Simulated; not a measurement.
# F6FeSn, LDA: a self-consistent calculation at fixed positions

Program: an electronic-structure code (development build), plane waves with its own PAW datasets. The cell is strained, with displaced atoms. It was generated, and needn't be a real material.

## Input

Lengths are in Å, energies in eV and positions fractional. Keys for the starting density, mixing and convergence are left out.

```yaml
crystal:
  lattice:
    - [5.328675, -0.011093, -0.003875]
    - [-2.673944, 4.597787, 0.016623]
    - [-2.670986, 1.551377, 4.684915]
  atoms:
    - { symbol: F, position: [0.423662, 0.988505, 0.248779] }
    - { symbol: F, position: [0.030117, 0.189927, 0.252714] }
    - { symbol: F, position: [0.811948, 0.58124, 0.244725] }
    - { symbol: F, position: [0.576135, 0.01811, 0.744151] }
    - { symbol: F, position: [0.972682, 0.804191, 0.752526] }
    - { symbol: F, position: [0.191597, 0.422597, 0.747312] }
    - { symbol: Fe, position: [0.508539, 0.497982, 0.502487] }
    - { symbol: Sn, position: [0.995622, 0.99729, 0.999356] }
kpoints:
  mp_grid: { grid: [4, 4, 4], shift: [0.5, 0.5, 0.0] }
magnetization:
  spin_polarized: false
scf:
  occupations: { method: cold, width: 0.0729 }
  lower_state_search: "off"
hamiltonian:
  pseudopotentials: { kind: paw }
  xc: lda
basis:
  ecutwfc: 420
```

## Result

- Free energy: -15057.2247 eV per cell, -1882.1531 eV per atom (its zero depends on the PAW datasets)
- Energy extrapolated to zero smearing: -15057.2234 eV per cell
- Valence electrons: 72
- k-points at the start of the run: 32
- Spin: not polarised

Electrons near each atom are the smooth valence density's integral over a sphere (radii in Å: F 0.96, Fe 1.40, Sn 1.40). The spheres may overlap, only waves up to 11 Å⁻¹ are summed, and the values aren't ionic charges.

| Atom | Electrons |
|---|---|
| F 1 | 6.62 |
| F 2 | 6.63 |
| F 3 | 6.65 |
| F 4 | 6.63 |
| F 5 | 6.64 |
| F 6 | 6.62 |
| Fe 7 | 14.57 |
| Sn 8 | 12.68 |

Long-wave Fourier components of the smooth valence density, as its integral over the cell times exp(-iG·r), in electrons:

| h k l | d, Å | Re | Im |
|---|---|---|---|
| 0 0 1 | 4.678 | -2.98 | 0.24 |
| 1 -1 -1 | 4.392 | 3.66 | 0.53 |
| 1 0 0 | 4.374 | 2.89 | 0.80 |
| 0 1 0 | 4.356 | 2.91 | -0.05 |
| 0 1 1 | 3.854 | 17.3 | 0.20 |
| 1 -1 0 | 3.849 | 18.4 | -1.15 |
| 1 0 -1 | 3.844 | 18.6 | 0.04 |
| 1 -1 -2 | 2.800 | 21.5 | -0.56 |
| 1 0 1 | 2.792 | 21.5 | -0.44 |
| 0 1 -1 | 2.779 | 21.9 | 0.99 |
| 2 -1 -1 | 2.664 | 5.02 | -0.80 |
| 1 -2 -1 | 2.659 | 4.65 | -0.36 |
| 1 1 0 | 2.650 | 3.29 | 0.26 |
| 0 1 2 | 2.402 | -7.67 | 0.49 |

This state isn't known to be the ground state.
